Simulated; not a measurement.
# Lu7Te2Pd2, PBE: a self-consistent calculation at fixed positions

Program: an electronic-structure code (development build), plane waves with its own PAW datasets. The cell is strained, with displaced atoms. It was generated, and needn't be a real material.

## Input

Lengths are in Å, energies in eV and positions fractional. Keys for the starting density, mixing and convergence are left out.

```yaml
crystal:
  lattice:
    - [-1.942327, 7.727815, 4.790934]
    - [3.987641, 0.029515, -0.005115]
    - [2.057756, 7.824999, -4.899724]
  atoms:
    - { symbol: Lu, position: [0.004725, 0.011583, 0.980292] }
    - { symbol: Te, position: [0.259649, 0.764096, 0.747033] }
    - { symbol: Lu, position: [0.909414, 0.263236, 0.375366] }
    - { symbol: Lu, position: [0.61076, 0.27124, 0.095283] }
    - { symbol: Pd, position: [0.711135, 0.944608, 0.832975] }
    - { symbol: Pd, position: [0.160039, 0.880604, 0.302347] }
    - { symbol: Lu, position: [0.318295, 0.640295, 0.047676] }
    - { symbol: Lu, position: [0.976264, 0.671808, 0.676788] }
    - { symbol: Lu, position: [0.276982, 0.397537, 0.467968] }
    - { symbol: Lu, position: [0.551686, 0.392225, 0.718595] }
    - { symbol: Te, position: [0.658576, 0.65849, 0.344606] }
kpoints:
  mp_grid: { grid: [3, 5, 2], shift: [0.0, 0.0, 0.0] }
magnetization:
  spin_polarized: false
scf:
  occupations: { method: fermi_dirac }
  lower_state_search: "off"
hamiltonian:
  pseudopotentials: { kind: paw }
  xc: pbe
basis:
  ecutwfc: 420
```

## Result

- Free energy: -131040.6836 eV per cell, -11912.7894 eV per atom (its zero depends on the PAW datasets)
- Energy extrapolated to zero smearing: -131040.5272 eV per cell
- Valence electrons: 243
- k-points at the start of the run: 16
- Spin: not polarised

Electrons near each atom are the smooth valence density's integral over a sphere (radii in Å: Lu 1.40, Te 1.40, Pd 1.40). The spheres may overlap, only waves up to 11 Å⁻¹ are summed, and the values aren't ionic charges.

| Atom | Electrons |
|---|---|
| Lu 1 | 22.72 |
| Te 2 | 14.29 |
| Lu 3 | 22.76 |
| Lu 4 | 22.73 |
| Pd 5 | 17.28 |
| Pd 6 | 17.32 |
| Lu 7 | 22.82 |
| Lu 8 | 22.87 |
| Lu 9 | 22.82 |
| Lu 10 | 22.79 |
| Te 11 | 14.22 |

Long-wave Fourier components of the smooth valence density, as its integral over the cell times exp(-iG·r), in electrons:

| h k l | d, Å | Re | Im |
|---|---|---|---|
| 0 0 1 | 8.273 | 4.94 | 6.72 |
| 1 0 0 | 8.170 | 8.60 | -6.69 |
| 1 0 1 | 7.775 | -24.2 | 3.54 |
| 1 0 -1 | 4.842 | -9.02 | 11.8 |
| 1 0 2 | 4.597 | -2.80 | 0.60 |
| 2 0 1 | 4.544 | 7.36 | 6.60 |
| 0 0 2 | 4.136 | -3.47 | 10.8 |
| 2 0 0 | 4.085 | -0.04 | -16.0 |
| 2 0 2 | 3.888 | -15.6 | 4.04 |
| 0 1 1 | 3.876 | 11.1 | 7.24 |
| 1 -1 0 | 3.849 | 5.65 | -4.15 |
| 1 -1 -1 | 3.690 | -23.7 | -1.38 |
| 0 1 0 | 3.684 | -18.9 | 2.81 |
| 0 1 2 | 3.359 | 5.41 | 0.92 |

This state isn't known to be the ground state.
